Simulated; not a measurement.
# Cl5HfTe4, PBE: a self-consistent calculation at fixed positions

Program: an electronic-structure code (development build), plane waves with its own PAW datasets. The cell is a crystal's, with a point defect. It was generated, and needn't be a real material.

## Input

Lengths are in Å, energies in eV and positions fractional. Keys for the starting density, mixing and convergence are left out.

```yaml
crystal:
  lattice:
    - [6.701444, 0.05396, 0.03967]
    - [0.673712, 6.874795, 0.013548]
    - [1.982764, 2.057001, 7.524848]
  atoms:
    - { symbol: Cl, position: [0.135107, 0.656286, 0.114662] }
    - { symbol: Cl, position: [0.87504, 0.355339, 0.886334] }
    - { symbol: Hf, position: [0.006484, 0.988525, 0.000375] }
    - { symbol: Cl, position: [0.215859, 0.044689, 0.710888] }
    - { symbol: Cl, position: [0.264479, 0.122742, 0.092435] }
    - { symbol: Cl, position: [0.727528, 0.873905, 0.918773] }
    - { symbol: Te, position: [0.501501, 0.424884, 0.293337] }
    - { symbol: Te, position: [0.501009, 0.577965, 0.702482] }
    - { symbol: Te, position: [0.271892, 0.661209, 0.434115] }
    - { symbol: Te, position: [0.730341, 0.328159, 0.539774] }
kpoints:
  mp_grid: { grid: [3, 3, 3], shift: [0.5, 0.5, 0.5] }
magnetization:
  spin_polarized: false
scf:
  occupations: { method: fermi_dirac }
  lower_state_search: "off"
hamiltonian:
  pseudopotentials: { kind: paw }
  xc: pbe
basis:
  ecutwfc: 420
```

## Result

- Free energy: -49046.0794 eV per cell, -4904.6079 eV per atom (its zero depends on the PAW datasets)
- Energy extrapolated to zero smearing: -49046.0120 eV per cell
- Valence electrons: 125
- k-points at the start of the run: 14
- Spin: not polarised

Electrons near each atom are the smooth valence density's integral over a sphere (radii in Å: Cl 1.28, Hf 1.40, Te 1.40). The spheres may overlap, only waves up to 11 Å⁻¹ are summed, and the values aren't ionic charges.

| Atom | Electrons |
|---|---|
| Cl 1 | 6.26 |
| Cl 2 | 6.19 |
| Hf 3 | 23.99 |
| Cl 4 | 6.24 |
| Cl 5 | 6.24 |
| Cl 6 | 6.23 |
| Te 7 | 14.22 |
| Te 8 | 14.04 |
| Te 9 | 14.16 |
| Te 10 | 14.09 |

Long-wave Fourier components of the smooth valence density, as its integral over the cell times exp(-iG·r), in electrons:

| h k l | d, Å | Re | Im |
|---|---|---|---|
| 0 0 1 | 7.510 | 7.40 | 3.49 |
| 0 1 0 | 6.627 | -8.24 | 0.04 |
| 1 0 0 | 6.478 | -0.13 | -7.01 |
| 0 1 1 | 5.782 | 41.8 | 9.70 |
| 1 0 1 | 5.599 | 23.1 | 1.41 |
| 1 1 1 | 4.859 | 10.4 | -1.08 |
| 1 1 0 | 4.720 | 59.5 | -5.06 |
| 1 -1 0 | 4.549 | 21.9 | -6.25 |
| 0 1 -1 | 4.424 | 39.7 | -2.89 |
| 1 0 -1 | 4.418 | 47.9 | -1.93 |
| 1 -1 -1 | 3.918 | 34.9 | -4.72 |
| 1 -1 1 | 3.864 | 21.9 | 1.47 |
| 0 0 2 | 3.755 | 19.8 | -0.04 |
| 0 1 2 | 3.713 | 20.8 | -3.28 |

This state isn't known to be the ground state.
